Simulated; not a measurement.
# Tl2Br2, r2SCAN: a self-consistent calculation at fixed positions

Program: an electronic-structure code (development build), plane waves with its own PAW datasets. The cell is a known structure type with other elements put in, at an estimated volume, with no exact symmetry. It was generated, and needn't be a real material.

## Input

Lengths are in Å, energies in eV and positions fractional. Keys for the starting density, mixing and convergence are left out.

```yaml
crystal:
  lattice:
    - [3.97856018, -0.06090037, -3.92832338]
    - [-0.04081777, 3.9552495, 0.02008161]
    - [3.98980282, -0.02073616, 3.93956602]
  atoms:
    - { symbol: Tl, position: [0.992932, 0.976093, 0.973498] }
    - { symbol: Tl, position: [0.482257, 0.001014, 0.518138] }
    - { symbol: Br, position: [0.993362, 0.4865, 0.506603] }
    - { symbol: Br, position: [0.506957, 0.491189, 0.002093] }
kpoints:
  mp_grid: { grid: [3, 5, 3], shift: [0.5, 0.5, 0.5] }
magnetization:
  spin_polarized: false
scf:
  occupations: { method: fermi_dirac, width: 0.0197 }
  lower_state_search: "off"
hamiltonian:
  pseudopotentials: { kind: paw }
  xc: r2scan
basis:
  ecutwfc: 500
```

## Result

- Free energy: -28506.7225 eV per cell, -7126.6806 eV per atom (its zero depends on the PAW datasets)
- Energy extrapolated to zero smearing: -28506.7225 eV per cell
- Valence electrons: 40
- k-points at the start of the run: 23
- Spin: not polarised

Electrons near each atom are the smooth valence density's integral over a sphere (radii in Å: Tl 1.40, Br 1.40). The spheres may overlap, only waves up to 11 Å⁻¹ are summed, and the values aren't ionic charges.

| Atom | Electrons |
|---|---|
| Tl 1 | 11.14 |
| Tl 2 | 11.13 |
| Br 3 | 6.08 |
| Br 4 | 6.07 |

Long-wave Fourier components of the smooth valence density, as the integral over the cell of the density times exp(-iG·r), in electrons:

| h k l | d, Å | Re | Im |
|---|---|---|---|
| 0 0 1 | 5.606 | -0.06 | 3.08 |
| 1 0 0 | 5.590 | 0.06 | -0.23 |
| 1 0 1 | 3.983 | 8.72 | 2.05 |
| 0 1 0 | 3.954 | 8.81 | 0.65 |
| 1 0 -1 | 3.934 | 8.61 | 0.66 |
| 1 -1 0 | 3.262 | 0.00 | -1.86 |
| 0 1 -1 | 3.243 | 0.02 | -0.73 |
| 0 1 1 | 3.221 | -0.31 | 3.18 |
| 1 1 0 | 3.196 | -0.07 | 0.27 |
| 1 -1 1 | 2.836 | 18.2 | -0.10 |
| 1 -1 -1 | 2.803 | 17.5 | -0.47 |
| 0 0 2 | 2.803 | 17.4 | 0.36 |
| 2 0 0 | 2.795 | 17.6 | 1.96 |
| 1 1 1 | 2.778 | 17.2 | 2.38 |

This state isn't known to be the ground state.
